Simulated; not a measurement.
# K2LiAlF6, a composed functional: a self-consistent calculation at fixed positions

Program: an electronic-structure code (development build), plane waves with its own PAW datasets. The cell is strained, with displaced atoms. It was generated, and needn't be a real material.

## Input

Lengths are in Å, energies in eV and positions fractional. Keys for the starting density, mixing and convergence are left out.

```yaml
crystal:
  lattice:
    - [-0.009516, 3.962323, 4.013821]
    - [3.842208, 0.020107, 3.984198]
    - [3.793542, 3.884033, 0.068774]
  atoms:
    - { symbol: K, position: [0.269093, 0.27948, 0.237988] }
    - { symbol: K, position: [0.743759, 0.742054, 0.778941] }
    - { symbol: Li, position: [0.512679, 0.48519, 0.513193] }
    - { symbol: Al, position: [0.032059, 0.990955, 0.014621] }
    - { symbol: F, position: [0.76051, 0.273634, 0.216424] }
    - { symbol: F, position: [0.239175, 0.780159, 0.237901] }
    - { symbol: F, position: [0.238941, 0.767032, 0.766653] }
    - { symbol: F, position: [0.770203, 0.241803, 0.750671] }
    - { symbol: F, position: [0.208495, 0.220434, 0.771721] }
    - { symbol: F, position: [0.760682, 0.742067, 0.243653] }
kpoints:
  mp_grid: { grid: [4, 4, 4], shift: [0.5, 0.0, 0.0] }
magnetization:
  spin_polarized: false
scf:
  occupations: { method: fermi_dirac }
  lower_state_search: "off"
hamiltonian:
  pseudopotentials: { kind: paw }
  xc:
    exchange: { pbe: { weight: 1.0, kappa: 1.112, mu: 0.261 } }
    correlation: { pbe: { weight: 1.0, beta: 0.0335 } }
basis:
  ecutwfc: 420
```

## Result

- Free energy: -8781.7393 eV per cell, -878.1739 eV per atom (its zero depends on the PAW datasets)
- Energy extrapolated to zero smearing: -8781.7393 eV per cell
- Valence electrons: 66
- k-points at the start of the run: 32
- Spin: not polarised

Electrons near each atom are the smooth valence density's integral over a sphere (radii in Å: K 1.40, Li 1.40, Al 1.40, F 0.96). The spheres may overlap, only waves up to 11 Å⁻¹ are summed, and the values aren't ionic charges.

| Atom | Electrons |
|---|---|
| K 1 | 7.90 |
| K 2 | 7.91 |
| Li 3 | 3.39 |
| Al 4 | 4.93 |
| F 5 | 6.78 |
| F 6 | 6.83 |
| F 7 | 6.80 |
| F 8 | 6.76 |
| F 9 | 6.86 |
| F 10 | 6.74 |

Long-wave Fourier components of the smooth valence density, as its integral over the cell times exp(-iG·r), in electrons:

| h k l | d, Å | Re | Im |
|---|---|---|---|
| 1 0 0 | 4.546 | 2.10 | 0.26 |
| 1 1 1 | 4.530 | 2.77 | 0.08 |
| 0 1 0 | 4.503 | -0.45 | -0.03 |
| 0 0 1 | 4.427 | 4.28 | 0.10 |
| 1 1 0 | 3.963 | 3.65 | -4.18 |
| 1 0 1 | 3.912 | 2.94 | 1.72 |
| 0 1 1 | 3.822 | 3.12 | 2.84 |
| 2 1 1 | 2.820 | 1.48 | -4.83 |
| 1 2 1 | 2.766 | 1.12 | -4.32 |
| 1 -1 0 | 2.755 | 1.04 | -2.16 |
| 0 1 -1 | 2.750 | 0.60 | -2.31 |
| 1 0 -1 | 2.737 | 1.25 | -1.62 |
| 1 1 2 | 2.713 | 0.67 | -0.61 |
| 2 2 1 | 2.399 | -7.12 | -0.71 |

This state isn't known to be the ground state.
